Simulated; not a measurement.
# ReN2F6, r2SCAN with spin-orbit coupling: a self-consistent calculation at fixed positions

Program: an electronic-structure code (development build), plane waves with its own PAW datasets. The cell is strained, with displaced atoms. It was generated, and needn't be a real material.

## Input

Lengths are in Å, energies in eV and positions fractional. Keys for the starting density, mixing and convergence are left out.

```yaml
crystal:
  lattice:
    - [3.014794, 5.246109, 0.024046]
    - [-3.044748, 5.263402, 0.00933]
    - [0.011449, 0.014993, 4.729525]
  atoms:
    - { symbol: Re, position: [0.984454, 0.001286, 0.01439] }
    - { symbol: "N", position: [0.666088, 0.674588, 0.699877] }
    - { symbol: "N", position: [0.362529, 0.313484, 0.331242] }
    - { symbol: F, position: [0.318871, 0.831996, 0.229241] }
    - { symbol: F, position: [0.881892, 0.289819, 0.237819] }
    - { symbol: F, position: [0.832539, 0.86435, 0.214139] }
    - { symbol: F, position: [0.145077, 0.132633, 0.778851] }
    - { symbol: F, position: [0.167132, 0.681302, 0.771095] }
    - { symbol: F, position: [0.682675, 0.140917, 0.795965] }
kpoints:
  mp_grid: { grid: [4, 4, 4], shift: [0.5, 0.5, 0.0] }
magnetization:
  noncollinear: true
  spin_orbit: true
scf:
  occupations: { method: fermi_dirac }
hamiltonian:
  pseudopotentials: { kind: paw_fr }
  xc: r2scan
basis:
  ecutwfc: 500
```

## Result

- Free energy: -16465.2323 eV per cell, -1829.4703 eV per atom (its zero depends on the PAW datasets)
- Energy extrapolated to zero smearing: -16464.8620 eV per cell
- Valence electrons: 67
- k-points at the start of the run: 32
- Spin: spinor wavefunctions, with every site's spin moment under 0.01 μB

Electrons near each atom are the smooth valence density's integral over a sphere (radii in Å: Re 1.40, N 1.02, F 0.96). The spheres may overlap, only waves up to 11 Å⁻¹ are summed, and the values aren't ionic charges.

| Atom | Electrons |
|---|---|
| Re 1 | 14.33 |
| N 2 | 3.96 |
| N 3 | 3.97 |
| F 4 | 6.63 |
| F 5 | 6.69 |
| F 6 | 6.75 |
| F 7 | 6.69 |
| F 8 | 6.63 |
| F 9 | 6.68 |

Long-wave Fourier components of the smooth valence density, as its integral over the cell times exp(-iG·r), in electrons:

| h k l | d, Å | Re | Im |
|---|---|---|---|
| 0 1 0 | 5.262 | 19.4 | 0.14 |
| 1 1 0 | 5.255 | 17.5 | 1.04 |
| 1 0 0 | 5.236 | 16.2 | 0.71 |
| 0 0 1 | 4.729 | 14.1 | -0.79 |
| 1 1 1 | 3.526 | 8.62 | 0.83 |
| 1 0 1 | 3.523 | 14.5 | 0.96 |
| 0 1 -1 | 3.519 | 11.5 | 1.71 |
| 0 1 1 | 3.516 | 13.9 | -0.94 |
| 1 1 -1 | 3.504 | 14.5 | 2.14 |
| 1 0 -1 | 3.497 | 8.65 | 3.00 |
| 1 2 0 | 3.040 | 4.61 | 1.19 |
| 1 -1 0 | 3.030 | 3.98 | 4.18 |
| 2 1 0 | 3.025 | 3.53 | -4.08 |
| 0 2 0 | 2.631 | -8.97 | -2.43 |

A later search on this cell and these settings reached a state 810 meV per atom lower, so the state above isn't the ground state.
